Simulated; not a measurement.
# Se4Ge3, PBE: a self-consistent calculation at fixed positions

Program: an electronic-structure code (development build), plane waves with its own PAW datasets. The cell is a crystal's, with a point defect. It was generated, and needn't be a real material.

## Input

Lengths are in Å, energies in eV and positions fractional. Keys for the starting density, mixing and convergence are left out.

```yaml
crystal:
  lattice:
    - [11.246577, -0.033527, -0.042982]
    - [-0.01187, 3.872285, -0.033125]
    - [-0.01744, -0.03796, 4.421978]
  atoms:
    - { symbol: Se, position: [0.148103, 0.765892, 0.473475] }
    - { symbol: Se, position: [0.343341, 0.289235, 0.007464] }
    - { symbol: Se, position: [0.620969, 0.761799, 0.013886] }
    - { symbol: Se, position: [0.864, 0.209181, 0.481702] }
    - { symbol: Ge, position: [0.388977, 0.748142, 0.584245] }
    - { symbol: Ge, position: [0.129647, 0.240692, 0.090892] }
    - { symbol: Ge, position: [0.891219, 0.776403, 0.92365] }
kpoints:
  mp_grid: { grid: [2, 5, 4], shift: [0.0, 0.0, 0.0] }
magnetization:
  spin_polarized: false
scf:
  occupations: { method: fermi_dirac }
  lower_state_search: "off"
hamiltonian:
  pseudopotentials: { kind: paw }
  xc: pbe
basis:
  ecutwfc: 420
```

## Result

- Free energy: -34760.3521 eV per cell, -4965.7646 eV per atom (its zero depends on the PAW datasets)
- Energy extrapolated to zero smearing: -34760.2490 eV per cell
- Valence electrons: 106
- k-points at the start of the run: 22
- Spin: not polarised

Electrons near each atom are the smooth valence density's integral over a sphere (radii in Å: Se 1.40, Ge 1.40). The spheres may overlap, only waves up to 11 Å⁻¹ are summed, and the values aren't ionic charges.

| Atom | Electrons |
|---|---|
| Se 1 | 14.96 |
| Se 2 | 14.98 |
| Se 3 | 14.57 |
| Se 4 | 14.77 |
| Ge 5 | 12.43 |
| Ge 6 | 12.72 |
| Ge 7 | 12.39 |

Long-wave Fourier components of the smooth valence density, as its integral over the cell times exp(-iG·r), in electrons:

| h k l | d, Å | Re | Im |
|---|---|---|---|
| 1 0 0 | 11.246 | 8.98 | -12.9 |
| 2 0 0 | 5.623 | -6.84 | 11.0 |
| 0 0 1 | 4.421 | 9.99 | -0.62 |
| 1 0 -1 | 4.126 | -6.50 | 9.64 |
| 1 0 1 | 4.104 | -15.1 | -1.40 |
| 0 1 0 | 3.872 | 4.58 | 11.3 |
| 3 0 0 | 3.749 | -9.42 | 2.85 |
| 1 -1 0 | 3.668 | 12.6 | 15.2 |
| 1 1 0 | 3.654 | -1.46 | -4.87 |
| 2 0 -1 | 3.489 | 17.2 | -12.9 |
| 2 0 1 | 3.462 | -15.6 | -6.65 |
| 2 -1 0 | 3.198 | -13.0 | -8.06 |
| 2 1 0 | 3.180 | 14.3 | 6.63 |
| 0 1 -1 | 2.938 | 9.43 | -7.91 |

This state isn't known to be the ground state.
